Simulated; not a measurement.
# GeLu2Au2, PBE: a self-consistent calculation at fixed positions

Program: an electronic-structure code (development build), plane waves with its own PAW datasets. The cell is a crystal's, with a point defect. It was generated, and needn't be a real material.

## Input

Lengths are in Å, energies in eV and positions fractional. Keys for the starting density, mixing and convergence are left out.

```yaml
crystal:
  lattice:
    - [4.479447, 0.06282, 0.002237]
    - [-2.185319, 3.787435, 0.072748]
    - [0.003636, 0.138609, 7.145214]
  atoms:
    - { symbol: Ge, position: [0.691427, 0.330102, 0.80515] }
    - { symbol: Lu, position: [0.991752, 0.022748, 4.9e-05] }
    - { symbol: Lu, position: [0.029442, 0.992117, 0.510109] }
    - { symbol: Au, position: [0.361478, 0.740182, 0.703058] }
    - { symbol: Au, position: [0.681397, 0.319814, 0.187386] }
kpoints:
  mp_grid: { grid: [5, 5, 3], shift: [0.5, 0.0, 0.0] }
magnetization:
  spin_polarized: false
scf:
  occupations: { method: fermi_dirac, width: 0.0296 }
  lower_state_search: "off"
hamiltonian:
  pseudopotentials: { kind: paw }
  xc: pbe
basis:
  ecutwfc: 420
```

## Result

- Free energy: -60060.6076 eV per cell, -12012.1215 eV per atom (its zero depends on the PAW datasets)
- Energy extrapolated to zero smearing: -60060.6038 eV per cell
- Valence electrons: 102
- k-points at the start of the run: 38
- Spin: not polarised

Electrons near each atom are the smooth valence density's integral over a sphere (radii in Å: Ge 1.40, Lu 1.40, Au 1.40). The spheres may overlap, only waves up to 11 Å⁻¹ are summed, and the values aren't ionic charges.

| Atom | Electrons |
|---|---|
| Ge 1 | 13.20 |
| Lu 2 | 22.92 |
| Lu 3 | 22.77 |
| Au 4 | 18.06 |
| Au 5 | 17.86 |

Long-wave Fourier components of the smooth valence density, as its integral over the cell times exp(-iG·r), in electrons:

| h k l | d, Å | Re | Im |
|---|---|---|---|
| 0 0 1 | 7.141 | 6.05 | 14.1 |
| 1 0 0 | 3.911 | 19.6 | 9.76 |
| 0 1 0 | 3.816 | 26.3 | -10.0 |
| 1 -1 0 | 3.816 | 11.5 | -10.1 |
| 0 0 2 | 3.571 | 8.63 | -12.6 |
| 1 0 1 | 3.459 | 11.1 | 9.84 |
| 0 1 1 | 3.421 | -18.4 | -14.1 |
| 1 0 -1 | 3.401 | -11.9 | 20.3 |
| 1 -1 -1 | 3.392 | 7.35 | 5.01 |
| 1 -1 1 | 3.339 | -12.2 | -7.50 |
| 0 1 -1 | 3.312 | 10.7 | -15.5 |
| 1 0 2 | 2.663 | 39.0 | -5.81 |
| 0 1 2 | 2.659 | 42.7 | 1.18 |
| 1 -1 -2 | 2.632 | 43.7 | 1.12 |

This state isn't known to be the ground state.
